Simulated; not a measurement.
# K2Sb2As6, PBE with spin-orbit coupling: a self-consistent calculation at fixed positions

Program: an electronic-structure code (development build), plane waves with its own PAW datasets. The cell is a known structure type with other elements put in, then strained and with its atoms displaced. It was generated, and needn't be a real material.

## Input

Lengths are in Å, energies in eV and positions fractional. Keys for the starting density, mixing and convergence are left out.

```yaml
crystal:
  lattice:
    - [2.26653, -5.232396, 0.00392]
    - [2.211051, -2.157383, -5.021826]
    - [5.133352, 5.265173, 0.101351]
  atoms:
    - { symbol: K, position: [0.723307, 0.640058, 0.067668] }
    - { symbol: K, position: [0.278464, 0.352063, 0.938511] }
    - { symbol: Sb, position: [0.320739, 0.841922, 0.489112] }
    - { symbol: Sb, position: [0.680939, 0.161916, 0.519101] }
    - { symbol: As, position: [0.758284, 0.773423, 0.657797] }
    - { symbol: As, position: [0.126035, 0.105896, 0.657536] }
    - { symbol: As, position: [0.429856, 0.478366, 0.659073] }
    - { symbol: As, position: [0.227259, 0.241603, 0.333194] }
    - { symbol: As, position: [0.856356, 0.926021, 0.340087] }
    - { symbol: As, position: [0.555777, 0.523894, 0.339133] }
kpoints:
  mp_grid: { grid: [4, 4, 3], shift: [0.0, 0.0, 0.5] }
magnetization:
  noncollinear: true
  spin_orbit: true
scf:
  occupations: { method: gaussian, width: 0.0368 }
hamiltonian:
  pseudopotentials: { kind: paw_fr }
  xc: pbe
basis:
  ecutwfc: 420
```

## Result

- Free energy: -45158.4502 eV per cell, -4515.8450 eV per atom (its zero depends on the PAW datasets)
- Energy extrapolated to zero smearing: -45158.4481 eV per cell
- Valence electrons: 138
- k-points at the start of the run: 26
- Spin: spinor wavefunctions, with every site's spin moment under 0.01 μB

Electrons near each atom are the smooth valence density's integral over a sphere (radii in Å: K 1.40, Sb 1.40, As 1.40). The spheres may overlap, only waves up to 11 Å⁻¹ are summed, and the values aren't ionic charges.

| Atom | Electrons |
|---|---|
| K 1 | 8.11 |
| K 2 | 8.11 |
| Sb 3 | 14.86 |
| Sb 4 | 14.98 |
| As 5 | 14.82 |
| As 6 | 14.99 |
| As 7 | 14.81 |
| As 8 | 14.68 |
| As 9 | 15.02 |
| As 10 | 14.81 |

Long-wave Fourier components of the smooth valence density, as its integral over the cell times exp(-iG·r), in electrons:

| h k l | d, Å | Re | Im |
|---|---|---|---|
| 0 0 1 | 6.649 | -55.7 | -0.20 |
| 0 1 0 | 5.041 | 2.89 | -2.49 |
| 1 1 0 | 4.829 | 4.26 | 0.30 |
| 1 0 -1 | 4.807 | 3.83 | -0.55 |
| 1 0 0 | 4.511 | -16.1 | 0.04 |
| 0 1 1 | 4.503 | -20.2 | 0.79 |
| 1 1 -1 | 4.486 | -21.1 | 0.41 |
| 0 1 -1 | 3.660 | -16.0 | 0.10 |
| 1 1 1 | 3.507 | -18.1 | -0.76 |
| 1 0 -2 | 3.478 | -16.2 | 0.30 |
| 0 0 2 | 3.325 | -1.51 | -2.06 |
| 1 0 1 | 3.158 | 12.7 | -0.42 |
| 1 1 -2 | 3.135 | 13.3 | -1.55 |
| 0 1 2 | 3.093 | 14.4 | 1.21 |

This state isn't known to be the ground state.
